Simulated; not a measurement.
# NbBiEuIO4, a composed functional: a self-consistent calculation at fixed positions

Program: an electronic-structure code (development build), plane waves with its own PAW datasets. The cell is a crystal's, with a point defect. It was generated, and needn't be a real material.

## Input

Lengths are in Å, energies in eV and positions fractional. Keys for the starting density, mixing and convergence are left out.

```yaml
crystal:
  lattice:
    - [3.766286, 0.087692, -0.047315]
    - [0.087692, 3.803966, 0.172302]
    - [-0.1153, 0.419876, 9.171005]
  atoms:
    - { symbol: Nb, position: [0.466428, 0.489627, 0.755512] }
    - { symbol: Bi, position: [0.504589, 0.519006, 0.258912] }
    - { symbol: Eu, position: [0.988302, 0.001004, 0.993116] }
    - { symbol: I, position: [0.005537, 0.99088, 0.501507] }
    - { symbol: O, position: [0.51792, 0.999605, 0.862694] }
    - { symbol: O, position: [0.990516, 0.484911, 0.852854] }
    - { symbol: O, position: [0.485345, 0.998827, 0.140068] }
    - { symbol: O, position: [0.012096, 0.510465, 0.131507] }
kpoints:
  mp_grid: { grid: [5, 5, 2], shift: [0.0, 0.5, 0.0] }
magnetization:
  spin_polarized: false
scf:
  occupations: { method: fermi_dirac, width: 0.0929 }
  lower_state_search: "off"
hamiltonian:
  pseudopotentials: { kind: paw }
  xc:
    exchange: { pbe: { weight: 1.0, kappa: 0.663, mu: 0.2171 } }
    correlation: pbe
total_charge: -2
basis:
  ecutwfc: 420
```

## Result

- Free energy: -35436.7129 eV per cell, -4429.5891 eV per atom (its zero depends on the PAW datasets)
- Energy extrapolated to zero smearing: -35436.3856 eV per cell
- Valence electrons: 88
- k-points at the start of the run: 26
- Spin: not polarised

Electrons near each atom are the smooth valence density's integral over a sphere (radii in Å: Nb 1.40, Bi 1.40, Eu 1.40, I 1.40, O 0.95). The spheres may overlap, only waves up to 11 Å⁻¹ are summed, and the values aren't ionic charges.

| Atom | Electrons |
|---|---|
| Nb 1 | 11.70 |
| Bi 2 | 13.13 |
| Eu 3 | 15.43 |
| I 4 | 15.26 |
| O 5 | 5.82 |
| O 6 | 5.82 |
| O 7 | 5.82 |
| O 8 | 5.80 |

Long-wave Fourier components of the smooth valence density, as its integral over the cell times exp(-iG·r), in electrons:

| h k l | d, Å | Re | Im |
|---|---|---|---|
| 0 0 1 | 9.140 | 14.4 | -0.65 |
| 0 0 2 | 4.570 | 2.16 | 2.62 |
| 0 1 0 | 3.789 | 5.57 | 1.05 |
| 1 0 0 | 3.762 | 5.66 | -1.03 |
| 0 1 1 | 3.619 | 2.27 | 0.52 |
| 1 0 -1 | 3.514 | -0.76 | -1.15 |
| 1 0 1 | 3.445 | 0.47 | 3.36 |
| 0 1 -1 | 3.392 | -2.19 | -2.10 |
| 0 1 2 | 3.058 | 35.6 | -0.44 |
| 0 0 3 | 3.047 | -15.5 | 1.66 |
| 1 0 -2 | 2.946 | 35.0 | 2.40 |
| 1 0 2 | 2.865 | 31.2 | 0.52 |
| 0 1 -2 | 2.793 | 31.4 | 0.71 |
| 1 1 0 | 2.736 | 14.3 | 1.49 |

This state isn't known to be the ground state.
